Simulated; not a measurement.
# Sn2As2Mn2F2, r2SCAN: a self-consistent calculation at fixed positions

Program: an electronic-structure code (development build), plane waves with its own PAW datasets. The cell is a known structure type with other elements put in, at an estimated volume. It was generated, and needn't be a real material.

## Input

Lengths are in Å, energies in eV and positions fractional. Keys for the starting density, mixing and convergence are left out.

```yaml
crystal:
  lattice:
    - [3.96968, 0.0, 0.0]
    - [0.0, 3.96968, 0.0]
    - [0.0, 0.0, 8.747537]
  atoms:
    - { symbol: Sn, position: [0.5, 0.0, 0.34531] }
    - { symbol: Sn, position: [0.0, 0.5, 0.65469] }
    - { symbol: As, position: [0.0, 0.5, 0.1684] }
    - { symbol: As, position: [0.5, 0.0, 0.8316] }
    - { symbol: Mn, position: [0.0, 0.0, 0.0] }
    - { symbol: Mn, position: [0.5, 0.5, 0.0] }
    - { symbol: F, position: [0.5, 0.5, 0.5] }
    - { symbol: F, position: [0.0, 0.0, 0.5] }
kpoints:
  mp_grid: { grid: [5, 5, 2], shift: [0.0, 0.0, 0.0] }
magnetization:
  spin_polarized: false
scf:
  occupations: { method: gaussian, width: 0.1482 }
  lower_state_search: "off"
hamiltonian:
  pseudopotentials: { kind: paw }
  xc: r2scan
basis:
  ecutwfc: 500
```

## Result

- Free energy: -31232.3303 eV per cell, -3904.0413 eV per atom (its zero depends on the PAW datasets)
- Energy extrapolated to zero smearing: -31232.3000 eV per cell
- Valence electrons: 102
- k-points at the start of the run: 12
- Spin: not polarised

Electrons near each atom are the smooth valence density's integral over a sphere (radii in Å: Sn 1.40, As 1.40, Mn 1.40, F 0.96). The spheres may overlap, only waves up to 11 Å⁻¹ are summed, and the values aren't ionic charges.

| Atom | Electrons |
|---|---|
| Sn 1 | 11.97 |
| Sn 2 | 11.97 |
| As 3 | 14.26 |
| As 4 | 14.26 |
| Mn 5 | 14.55 |
| Mn 6 | 14.55 |
| F 7 | 6.74 |
| F 8 | 6.74 |

Long-wave Fourier components of the smooth valence density, as its integral over the cell times exp(-iG·r), in electrons:

| h k l | d, Å | Re | Im |
|---|---|---|---|
| 0 0 1 | 8.748 | 14.4 | 0.00 |
| 0 0 2 | 4.374 | 17.0 | 0.00 |
| 0 1 1 | 3.615 | 0.00 | 4.23 |
| 0 1 -1 | 3.615 | 0.00 | -4.23 |
| 1 0 1 | 3.615 | 0.00 | -4.23 |
| 1 0 -1 | 3.615 | 0.00 | 4.23 |
| 0 1 2 | 2.939 | 0.00 | 31.7 |
| 0 1 -2 | 2.939 | 0.00 | -31.7 |
| 1 0 2 | 2.939 | 0.00 | -31.7 |
| 1 0 -2 | 2.939 | 0.00 | 31.7 |
| 0 0 3 | 2.916 | 5.35 | 0.00 |
| 1 1 0 | 2.807 | -4.08 | 0.00 |
| 1 -1 0 | 2.807 | -4.08 | 0.00 |
| 1 1 1 | 2.673 | 8.10 | 0.00 |

This state isn't known to be the ground state.
